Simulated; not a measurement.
# TlPb, PBE: a self-consistent calculation at fixed positions

Program: an electronic-structure code (development build), plane waves with its own PAW datasets. The cell is a known structure type with other elements put in, then strained and with its atoms displaced. It was generated, and needn't be a real material.

## Input

Lengths are in Å, energies in eV and positions fractional. Keys for the starting density, mixing and convergence are left out.

```yaml
crystal:
  lattice:
    - [3.916196, -0.02275, 0.002396]
    - [-0.02275, 3.934661, 0.083649]
    - [0.002396, 0.083649, 3.819592]
  atoms:
    - { symbol: Tl, position: [0.020023, 0.01101, 0.980768] }
    - { symbol: Pb, position: [0.507931, 0.502833, 0.534785] }
kpoints:
  mp_grid: { grid: [5, 5, 5], shift: [0.0, 0.5, 0.0] }
magnetization:
  spin_polarized: false
scf:
  occupations: { method: fermi_dirac }
  lower_state_search: "off"
hamiltonian:
  pseudopotentials: { kind: paw }
  xc: pbe
basis:
  ecutwfc: 420
```

## Result

- Free energy: -23350.4323 eV per cell, -11675.2161 eV per atom (its zero depends on the PAW datasets)
- Energy extrapolated to zero smearing: -23350.4163 eV per cell
- Valence electrons: 27
- k-points at the start of the run: 63
- Spin: not polarised

Electrons near each atom are the smooth valence density's integral over a sphere (radii in Å: Tl 1.40, Pb 1.40). The spheres may overlap, only waves up to 11 Å⁻¹ are summed, and the values aren't ionic charges.

| Atom | Electrons |
|---|---|
| Tl 1 | 11.28 |
| Pb 2 | 11.96 |

Long-wave Fourier components of the smooth valence density, as its integral over the cell times exp(-iG·r), in electrons:

| h k l | d, Å | Re | Im |
|---|---|---|---|
| 0 1 0 | 3.932 | -0.68 | -0.44 |
| 1 0 0 | 3.916 | -0.70 | -0.63 |
| 0 0 1 | 3.817 | -0.47 | 3.02 |
| 0 1 1 | 2.800 | 13.1 | -1.29 |
| 1 -1 0 | 2.791 | 13.2 | -0.58 |
| 1 1 0 | 2.759 | 12.9 | -1.67 |
| 1 0 1 | 2.736 | 12.7 | -1.81 |
| 1 0 -1 | 2.731 | 12.6 | -0.39 |
| 0 1 -1 | 2.681 | 12.3 | 0.17 |
| 1 -1 -1 | 2.285 | -0.47 | -1.83 |
| 1 1 1 | 2.270 | -0.29 | 1.12 |
| 1 -1 1 | 2.222 | -0.34 | 1.55 |
| 1 1 -1 | 2.203 | -0.65 | -2.15 |
| 0 2 0 | 1.966 | 7.77 | -0.65 |

This state isn't known to be the ground state.
